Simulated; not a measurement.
# Se2TlNi2, PBE: a self-consistent calculation at fixed positions

Program: an electronic-structure code (development build), plane waves with its own PAW datasets. The cell is strained, with displaced atoms. It was generated, and needn't be a real material.

## Input

Lengths are in Å, energies in eV and positions fractional. Keys for the starting density, mixing and convergence are left out.

```yaml
crystal:
  lattice:
    - [0.011199, 3.871409, 0.004011]
    - [3.889148, 0.011199, -0.030666]
    - [2.003069, 1.934384, -6.667882]
  atoms:
    - { symbol: Se, position: [0.339714, 0.365609, 0.269133] }
    - { symbol: Se, position: [0.616815, 0.614016, 0.745839] }
    - { symbol: Tl, position: [0.983338, 0.994258, 0.010551] }
    - { symbol: Ni, position: [0.665971, 0.299653, 0.483978] }
    - { symbol: Ni, position: [0.306138, 0.661261, 0.535348] }
kpoints:
  mp_grid: { grid: [5, 5, 3], shift: [0.5, 0.0, 0.0] }
magnetization:
  spin_polarized: false
scf:
  occupations: { method: fermi_dirac }
  lower_state_search: "off"
hamiltonian:
  pseudopotentials: { kind: paw }
  xc: pbe
basis:
  ecutwfc: 420
```

## Result

- Free energy: -34061.3624 eV per cell, -6812.2725 eV per atom (its zero depends on the PAW datasets)
- Energy extrapolated to zero smearing: -34061.2703 eV per cell
- Valence electrons: 81
- k-points at the start of the run: 38
- Spin: not polarised

Electrons near each atom are the smooth valence density's integral over a sphere (radii in Å: Se 1.40, Tl 1.40, Ni 1.38). The spheres may overlap, only waves up to 11 Å⁻¹ are summed, and the values aren't ionic charges.

| Atom | Electrons |
|---|---|
| Se 1 | 15.11 |
| Se 2 | 15.16 |
| Tl 3 | 11.20 |
| Ni 4 | 17.98 |
| Ni 5 | 18.04 |

Long-wave Fourier components of the smooth valence density, as the integral over the cell of the density times exp(-iG·r), in electrons:

| h k l | d, Å | Re | Im |
|---|---|---|---|
| 0 0 1 | 6.654 | -24.2 | 1.38 |
| 0 1 1 | 3.749 | 0.53 | -0.03 |
| 1 0 0 | 3.719 | -20.0 | -2.39 |
| 0 1 0 | 3.717 | -21.4 | -2.34 |
| 1 0 1 | 3.715 | 7.78 | -0.79 |
| 0 0 2 | 3.327 | 11.6 | -2.13 |
| 0 1 2 | 2.947 | 21.0 | -1.17 |
| 1 0 -1 | 2.920 | 30.9 | 5.39 |
| 1 0 2 | 2.914 | 3.97 | 1.13 |
| 0 1 -1 | 2.901 | 37.3 | 5.21 |
| 1 1 1 | 2.752 | 1.13 | -0.22 |
| 1 -1 0 | 2.736 | 9.97 | 2.49 |
| 1 1 2 | 2.551 | 27.9 | 1.99 |
| 1 -1 -1 | 2.542 | 21.2 | 0.86 |

This state isn't known to be the ground state. Spin polarisation was switched off, and a magnetic state may lie much lower.
